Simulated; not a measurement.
# Au2Rb2I6, RPBE: a self-consistent calculation at fixed positions

Program: an electronic-structure code (development build), plane waves with its own PAW datasets. The cell matches entry 2206809 of the Crystallography Open Database, at 1.017 times its volume per atom.

## Input

Lengths are in Å, energies in eV and positions fractional. Keys for the starting density, mixing and convergence are left out.

```yaml
crystal:
  lattice:
    - [3.390506, 3.988145, 5.934864]
    - [3.390506, -3.988145, 5.934864]
    - [8.773717, 0.0, 0.0]
  atoms:
    - { symbol: Au, position: [0.0, 0.0, 0.0] }
    - { symbol: Au, position: [0.5, 0.5, 0.5] }
    - { symbol: Rb, position: [0.7328, 0.7328, 0.7643] }
    - { symbol: Rb, position: [0.2672, 0.2672, 0.2357] }
    - { symbol: I, position: [0.27012, 0.80132, 0.18228] }
    - { symbol: I, position: [0.19868, 0.72988, 0.81772] }
    - { symbol: I, position: [0.72988, 0.19868, 0.81772] }
    - { symbol: I, position: [0.80132, 0.27012, 0.18228] }
    - { symbol: I, position: [0.71716, 0.71716, 0.35074] }
    - { symbol: I, position: [0.28284, 0.28284, 0.64926] }
kpoints:
  mp_grid: { grid: [3, 3, 3], shift: [0.0, 0.0, 0.5] }
magnetization:
  spin_polarized: false
scf:
  occupations: { method: fermi_dirac }
  lower_state_search: "off"
hamiltonian:
  pseudopotentials: { kind: paw }
  xc: rpbe
basis:
  ecutwfc: 420
```

## Result

- Free energy: -78014.2990 eV per cell, -7801.4299 eV per atom (its zero depends on the PAW datasets)
- Energy extrapolated to zero smearing: -78014.2964 eV per cell
- Valence electrons: 158
- k-points at the start of the run: 10
- Spin: not polarised

Electrons near each atom are the smooth valence density's integral over a sphere (radii in Å: Au 1.40, Rb 1.40, I 1.40). The spheres may overlap, only waves up to 11 Å⁻¹ are summed, and the values aren't ionic charges.

| Atom | Electrons |
|---|---|
| Au 1 | 17.87 |
| Au 2 | 17.82 |
| Rb 3 | 7.44 |
| Rb 4 | 7.44 |
| I 5 | 15.10 |
| I 6 | 15.10 |
| I 7 | 15.10 |
| I 8 | 15.10 |
| I 9 | 15.15 |
| I 10 | 15.15 |

Long-wave Fourier components of the smooth valence density, as the integral over the cell of the density times exp(-iG·r), in electrons:

| h k l | d, Å | Re | Im |
|---|---|---|---|
| 0 0 1 | 7.618 | 8.57 | 0.00 |
| 0 1 0 | 6.620 | -2.08 | 0.00 |
| 1 0 0 | 6.620 | -2.08 | 0.00 |
| 1 1 1 | 6.499 | 6.95 | 0.00 |
| 1 1 0 | 5.935 | 45.3 | 0.00 |
| 0 1 1 | 5.865 | 46.8 | 0.00 |
| 1 0 1 | 5.865 | 46.8 | 0.00 |
| 0 1 -1 | 4.427 | 27.2 | 0.00 |
| 1 0 -1 | 4.427 | 27.2 | 0.00 |
| 1 1 2 | 4.326 | 10.6 | 0.00 |
| 1 -1 0 | 3.988 | 15.5 | 0.00 |
| 1 2 1 | 3.955 | 12.9 | 0.00 |
| 2 1 1 | 3.955 | 12.9 | 0.00 |
| 1 1 -1 | 3.847 | 54.9 | 0.00 |

This state isn't known to be the ground state.
